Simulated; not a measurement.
# Tl3AsS3, HSE06: a self-consistent calculation at fixed positions

Program: an electronic-structure code (development build), plane waves with its own PAW datasets. The cell matches entry 9011432 of the Crystallography Open Database, at 0.993 times its volume per atom.

## Input

Lengths are in Å, energies in eV and positions fractional. Keys for the starting density, mixing and convergence are left out.

```yaml
crystal:
  lattice:
    - [5.982749, 0.0, 0.0]
    - [-1.636015, 5.754711, 0.0]
    - [-1.636015, -2.165949, 5.331547]
  atoms:
    - { symbol: Tl, position: [0.9957, 0.9957, 0.6088] }
    - { symbol: Tl, position: [0.6088, 0.9957, 0.9957] }
    - { symbol: Tl, position: [0.9957, 0.6088, 0.9957] }
    - { symbol: As, position: [0.4458, 0.4458, 0.4458] }
    - { symbol: S, position: [0.431, 0.431, 0.067] }
    - { symbol: S, position: [0.067, 0.431, 0.431] }
    - { symbol: S, position: [0.431, 0.067, 0.431] }
kpoints:
  mp_grid: { grid: [2, 2, 2], shift: [0, 0, 0] }
magnetization:
  spin_polarized: false
scf:
  occupations: { method: fermi_dirac }
hamiltonian:
  pseudopotentials: { kind: paw }
  xc: hse06
basis:
  ecutwfc: 420
```

## Result

The hybrid ran on the mesh above. Its free energy and density were then corrected to a 4×4×4 mesh, by adding the change that a PBE run showed between the two meshes.

- Free energy: -41909.9785 eV per cell, -5987.1398 eV per atom (its zero depends on the PAW datasets)
- Valence electrons: 72
- k-points at the start of the run: 4
- Spin: not polarised

Electrons near each atom are the smooth valence density's integral over a sphere (radii in Å: Tl 1.40, As 1.40, S 1.32). The spheres may overlap, only waves up to 11 Å⁻¹ are summed, and the values aren't ionic charges.

| Atom | Electrons |
|---|---|
| Tl 1 | 11.17 |
| Tl 2 | 11.17 |
| Tl 3 | 11.17 |
| As 4 | 14.29 |
| S 5 | 5.34 |
| S 6 | 5.34 |
| S 7 | 5.34 |

Long-wave Fourier components of the smooth valence density, as its integral over the cell times exp(-iG·r), in electrons:

| h k l | d, Å | Re | Im |
|---|---|---|---|
| 0 1 0 | 5.332 | -3.75 | -3.02 |
| 1 0 0 | 5.332 | -3.75 | -3.02 |
| 0 0 1 | 5.332 | -3.75 | -3.02 |
| 1 0 -1 | 4.774 | 6.01 | 0.00 |
| 1 -1 0 | 4.774 | 6.01 | 0.00 |
| 0 1 -1 | 4.774 | 6.01 | 0.00 |
| 1 1 -1 | 3.557 | -21.8 | 1.64 |
| 1 -1 1 | 3.557 | -21.8 | 1.64 |
| 1 -1 -1 | 3.557 | -21.8 | -1.64 |
| 1 1 0 | 3.213 | -0.39 | 18.1 |
| 0 1 1 | 3.213 | -0.39 | 18.1 |
| 1 0 1 | 3.213 | -0.39 | 18.1 |
| 0 2 -1 | 2.852 | -8.47 | -10.2 |
| 1 -2 0 | 2.852 | -8.47 | 10.2 |

This state isn't known to be the ground state.
